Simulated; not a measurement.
# Mn4Ga4, r2SCAN: a self-consistent calculation at fixed positions

Program: an electronic-structure code (development build), plane waves with its own PAW datasets. The cell is a known structure type with other elements put in, then strained and with its atoms displaced. It was generated, and needn't be a real material.

## Input

Lengths are in Å, energies in eV and positions fractional. Keys for the starting density, mixing and convergence are left out.

```yaml
crystal:
  lattice:
    - [4.820049, 0.222125, 0.057007]
    - [0.222125, 4.793119, -0.135861]
    - [0.057007, -0.135861, 4.78527]
  atoms:
    - { symbol: Mn, position: [0.138566, 0.191946, 0.133433] }
    - { symbol: Mn, position: [0.301833, 0.849464, 0.626079] }
    - { symbol: Mn, position: [0.599861, 0.34479, 0.826738] }
    - { symbol: Mn, position: [0.828401, 0.627765, 0.361944] }
    - { symbol: Ga, position: [0.860842, 0.859191, 0.84665] }
    - { symbol: Ga, position: [0.62467, 0.146838, 0.296622] }
    - { symbol: Ga, position: [0.303686, 0.637737, 0.163043] }
    - { symbol: Ga, position: [0.14061, 0.397415, 0.668069] }
kpoints:
  mp_grid: { grid: [4, 4, 4], shift: [0.5, 0.0, 0.5] }
magnetization:
  spin_polarized: false
scf:
  occupations: { method: gaussian, width: 0.0359 }
  lower_state_search: "off"
hamiltonian:
  pseudopotentials: { kind: paw }
  xc: r2scan
basis:
  ecutwfc: 500
```

## Result

- Free energy: -30772.2774 eV per cell, -3846.5347 eV per atom (its zero depends on the PAW datasets)
- Energy extrapolated to zero smearing: -30772.2730 eV per cell
- Valence electrons: 112
- k-points at the start of the run: 32
- Spin: not polarised

Electrons near each atom are the smooth valence density's integral over a sphere (radii in Å: Mn 1.40, Ga 1.40). The spheres may overlap, only waves up to 11 Å⁻¹ are summed, and the values aren't ionic charges.

| Atom | Electrons |
|---|---|
| Mn 1 | 14.70 |
| Mn 2 | 14.60 |
| Mn 3 | 14.64 |
| Mn 4 | 14.66 |
| Ga 5 | 12.39 |
| Ga 6 | 12.33 |
| Ga 7 | 12.50 |
| Ga 8 | 12.60 |

Long-wave Fourier components of the smooth valence density, as its integral over the cell times exp(-iG·r), in electrons:

| h k l | d, Å | Re | Im |
|---|---|---|---|
| 1 0 0 | 4.803 | 2.45 | -5.87 |
| 0 0 1 | 4.778 | 0.63 | -0.15 |
| 0 1 0 | 4.772 | -6.40 | -1.47 |
| 1 1 0 | 3.555 | -0.03 | 6.95 |
| 0 1 -1 | 3.479 | 4.71 | -10.0 |
| 1 0 1 | 3.435 | 2.57 | -0.61 |
| 1 0 -1 | 3.341 | -1.53 | -0.25 |
| 0 1 1 | 3.282 | 0.47 | -9.39 |
| 1 -1 0 | 3.238 | -2.25 | -4.66 |
| 1 1 -1 | 2.884 | 14.3 | -0.36 |
| 1 1 1 | 2.821 | 6.72 | 12.8 |
| 1 -1 1 | 2.756 | 20.0 | 8.27 |
| 1 -1 -1 | 2.611 | 11.9 | 2.74 |
| 2 0 0 | 2.402 | -19.7 | -7.31 |

This state isn't known to be the ground state.
